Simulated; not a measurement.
# Zn2Ca3LaN4, PBE: a self-consistent calculation at fixed positions

Program: an electronic-structure code (development build), plane waves with its own PAW datasets. The cell is a crystal's, with a point defect. It was generated, and needn't be a real material.

## Input

Lengths are in Å, energies in eV and positions fractional. Keys for the starting density, mixing and convergence are left out.

```yaml
crystal:
  lattice:
    - [-1.927074, 1.810258, 6.688821]
    - [3.755897, -0.073702, -0.006949]
    - [-0.147403, 7.080261, 0.003784]
  atoms:
    - { symbol: Zn, position: [0.994802, 0.990102, 0.995626] }
    - { symbol: Zn, position: [0.999531, 0.981495, 0.490485] }
    - { symbol: Ca, position: [0.687038, 0.362654, 0.346451] }
    - { symbol: Ca, position: [0.66813, 0.33305, 0.831078] }
    - { symbol: Ca, position: [0.33094, 0.648874, 0.177623] }
    - { symbol: La, position: [0.315803, 0.639439, 0.641029] }
    - { symbol: "N", position: [0.30096, 0.164429, 0.933433] }
    - { symbol: "N", position: [0.310909, 0.162911, 0.417474] }
    - { symbol: "N", position: [0.709486, 0.847467, 0.575035] }
    - { symbol: "N", position: [0.704325, 0.880123, 0.069459] }
kpoints:
  mp_grid: { grid: [3, 5, 3], shift: [0.0, 0.5, 0.5] }
magnetization:
  spin_polarized: false
scf:
  occupations: { method: fermi_dirac }
  lower_state_search: "off"
hamiltonian:
  pseudopotentials: { kind: paw }
  xc: pbe
basis:
  ecutwfc: 420
```

## Result

- Free energy: -19881.0900 eV per cell, -1988.1090 eV per atom (its zero depends on the PAW datasets)
- Energy extrapolated to zero smearing: -19881.0355 eV per cell
- Valence electrons: 85
- k-points at the start of the run: 23
- Spin: not polarised

Electrons near each atom are the smooth valence density's integral over a sphere (radii in Å: Zn 1.40, Ca 1.40, La 1.40, N 1.02). The spheres may overlap, only waves up to 11 Å⁻¹ are summed, and the values aren't ionic charges.

| Atom | Electrons |
|---|---|
| Zn 1 | 11.45 |
| Zn 2 | 11.46 |
| Ca 3 | 8.55 |
| Ca 4 | 8.51 |
| Ca 5 | 8.54 |
| La 6 | 8.31 |
| N 7 | 4.67 |
| N 8 | 4.80 |
| N 9 | 4.73 |
| N 10 | 4.68 |

Long-wave Fourier components of the smooth valence density, as its integral over the cell times exp(-iG·r), in electrons:

| h k l | d, Å | Re | Im |
|---|---|---|---|
| 0 0 1 | 6.839 | -2.11 | -1.16 |
| 1 0 0 | 6.684 | 0.81 | 0.63 |
| 1 0 1 | 5.544 | -1.20 | 0.83 |
| 1 0 -1 | 4.264 | 1.50 | -0.03 |
| 1 -1 0 | 3.617 | 16.5 | -1.63 |
| 0 1 0 | 3.610 | 13.0 | -0.46 |
| 1 0 2 | 3.421 | 12.7 | 0.50 |
| 0 0 2 | 3.420 | 16.9 | 3.06 |
| 2 0 1 | 3.362 | 4.50 | 0.93 |
| 1 -1 1 | 3.348 | 1.59 | 1.73 |
| 2 0 0 | 3.342 | -8.93 | 0.77 |
| 0 1 1 | 3.237 | 3.62 | -0.18 |
| 0 1 -1 | 3.151 | -0.19 | -1.92 |
| 1 -1 -1 | 3.066 | -1.71 | 1.38 |

This state isn't known to be the ground state.
